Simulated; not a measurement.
# Fe4Si4Gd2, r2SCAN: a self-consistent calculation at fixed positions

Program: an electronic-structure code (development build), plane waves with its own PAW datasets. The cell is a slab in vacuum. It was generated, and needn't be a real material.

## Input

Lengths are in Å, energies in eV and positions fractional. Keys for the starting density, mixing and convergence are left out.

```yaml
crystal:
  lattice:
    - [5.850861, 0.0, 0.0]
    - [1.271118, -3.647151, 0.0]
    - [0.0, 0.0, 23.34942993]
  atoms:
    - { symbol: Fe, position: [0.663432, 0.165151, 0.44479871] }
    - { symbol: Fe, position: [0.866066, 0.093878, 0.59606164] }
    - { symbol: Fe, position: [0.541832, 0.633199, 0.36403458] }
    - { symbol: Fe, position: [0.785641, 0.606492, 0.53365646] }
    - { symbol: Si, position: [0.306296, 0.351725, 0.38245596] }
    - { symbol: Si, position: [0.547556, 0.191495, 0.53804467] }
    - { symbol: Si, position: [0.940473, 0.524529, 0.42130471] }
    - { symbol: Si, position: [0.144966, 0.371317, 0.57641393] }
    - { symbol: Gd, position: [0.207476, 0.825694, 0.47625105] }
    - { symbol: Gd, position: [0.4584, 0.77963, 0.63596542] }
kpoints:
  mp_grid: { grid: [3, 5, 1], shift: [0.0, 0.0, 0.0] }
magnetization:
  spin_polarized: false
scf:
  occupations: { method: methfessel_paxton, width: 0.0128 }
hamiltonian:
  pseudopotentials: { kind: paw }
  xc: r2scan
efield:
  axis: 3
  dipole_correction: true
basis:
  ecutwfc: 500
```

## Result

- Free energy: -39170.5962 eV per cell, -3917.0596 eV per atom (its zero depends on the PAW datasets)
- Energy extrapolated to zero smearing: -39170.5964 eV per cell
- Valence electrons: 116
- k-points at the start of the run: 8
- Spin: not polarised

Electrons near each atom are the smooth valence density's integral over a sphere (radii in Å: Fe 1.40, Si 1.40, Gd 1.40). The spheres may overlap, only waves up to 11 Å⁻¹ are summed, and the values aren't ionic charges.

| Atom | Electrons |
|---|---|
| Fe 1 | 15.77 |
| Fe 2 | 15.86 |
| Fe 3 | 15.59 |
| Fe 4 | 16.08 |
| Si 5 | 3.80 |
| Si 6 | 3.97 |
| Si 7 | 3.59 |
| Si 8 | 3.70 |
| Gd 9 | 16.00 |
| Gd 10 | 15.89 |

Long-wave Fourier components of the smooth valence density, as its integral over the cell times exp(-iG·r), in electrons:

| h k l | d, Å | Re | Im |
|---|---|---|---|
| 0 0 1 | 23.349 | -97.0 | 3.95 |
| 0 0 2 | 11.675 | 51.6 | -5.54 |
| 0 0 3 | 7.783 | -5.97 | 3.82 |
| 0 0 4 | 5.837 | -18.0 | 0.53 |
| 1 0 0 | 5.525 | -18.1 | 19.6 |
| 1 0 1 | 5.377 | 8.16 | -10.3 |
| 1 0 -1 | 5.377 | 11.9 | -24.9 |
| 1 0 2 | 4.994 | 12.6 | -0.28 |
| 1 0 -2 | 4.994 | 2.76 | 24.4 |
| 0 0 5 | 4.670 | 15.9 | -6.00 |
| 1 0 3 | 4.505 | -30.1 | 9.50 |
| 1 0 -3 | 4.505 | -12.1 | -17.5 |
| 1 0 4 | 4.013 | 32.3 | -15.4 |
| 1 0 -4 | 4.013 | 7.29 | 6.08 |

This state isn't known to be the ground state.
